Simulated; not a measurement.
# Bi2Sb2O8, PBE: a self-consistent calculation at fixed positions

Program: an electronic-structure code (development build), plane waves with its own PAW datasets. The cell is disordered. It was generated, and needn't be a real material.

## Input

Lengths are in Å, energies in eV and positions fractional. Keys for the starting density, mixing and convergence are left out.

```yaml
crystal:
  lattice:
    - [6.099384, -0.168113, 0.041776]
    - [0.041456, 6.06416, 0.642022]
    - [-1.275193, 0.080318, 4.294841]
  atoms:
    - { symbol: Bi, position: [0.66785, 0.028649, 0.762105] }
    - { symbol: Bi, position: [0.167038, 0.206001, 0.77182] }
    - { symbol: Sb, position: [0.834469, 0.554951, 0.400474] }
    - { symbol: Sb, position: [0.52873, 0.53715, 0.786006] }
    - { symbol: O, position: [0.680118, 0.20667, 0.237294] }
    - { symbol: O, position: [0.352427, 0.220818, 0.337755] }
    - { symbol: O, position: [0.205896, 0.678791, 0.369228] }
    - { symbol: O, position: [0.272186, 0.734955, 0.982422] }
    - { symbol: O, position: [0.037498, 0.49915, 0.023966] }
    - { symbol: O, position: [0.530127, 0.833297, 0.287471] }
    - { symbol: O, position: [0.066939, 0.84846, 0.597646] }
    - { symbol: O, position: [0.039321, 0.95691, 0.1708] }
kpoints:
  mp_grid: { grid: [3, 3, 4], shift: [0.5, 0.5, 0.5] }
magnetization:
  spin_polarized: false
scf:
  occupations: { method: fermi_dirac }
  lower_state_search: "off"
hamiltonian:
  pseudopotentials: { kind: paw }
  xc: pbe
basis:
  ecutwfc: 420
```

## Result

- Free energy: -42275.4292 eV per cell, -3522.9524 eV per atom (its zero depends on the PAW datasets)
- Energy extrapolated to zero smearing: -42275.2901 eV per cell
- Valence electrons: 108
- k-points at the start of the run: 18
- Spin: not polarised

Electrons near each atom are the smooth valence density's integral over a sphere (radii in Å: Bi 1.40, Sb 1.40, O 0.95). The spheres may overlap, only waves up to 11 Å⁻¹ are summed, and the values aren't ionic charges.

| Atom | Electrons |
|---|---|
| Bi 1 | 12.63 |
| Bi 2 | 12.67 |
| Sb 3 | 12.95 |
| Sb 4 | 13.01 |
| O 5 | 5.45 |
| O 6 | 5.42 |
| O 7 | 5.36 |
| O 8 | 5.31 |
| O 9 | 5.41 |
| O 10 | 5.42 |
| O 11 | 5.41 |
| O 12 | 5.38 |

Long-wave Fourier components of the smooth valence density, as the integral over the cell of the density times exp(-iG·r), in electrons:

| h k l | d, Å | Re | Im |
|---|---|---|---|
| 0 1 0 | 6.056 | -3.39 | 3.48 |
| 1 0 0 | 5.860 | -0.58 | -0.88 |
| 0 0 1 | 4.275 | -2.75 | 4.81 |
| 1 1 0 | 4.239 | 0.15 | -0.35 |
| 1 -1 0 | 4.184 | -0.33 | -3.79 |
| 1 0 -1 | 4.028 | -4.31 | 0.34 |
| 0 1 1 | 3.700 | 8.86 | -0.39 |
| 1 -1 -1 | 3.520 | 11.4 | -3.71 |
| 0 1 -1 | 3.316 | -4.85 | -5.31 |
| 1 1 -1 | 3.209 | 5.87 | -3.05 |
| 1 0 1 | 3.071 | 0.65 | -11.5 |
| 0 2 0 | 3.028 | 5.15 | -14.3 |
| 2 0 0 | 2.930 | -1.04 | -17.6 |
| 1 1 1 | 2.844 | 6.68 | 4.31 |

This state isn't known to be the ground state.
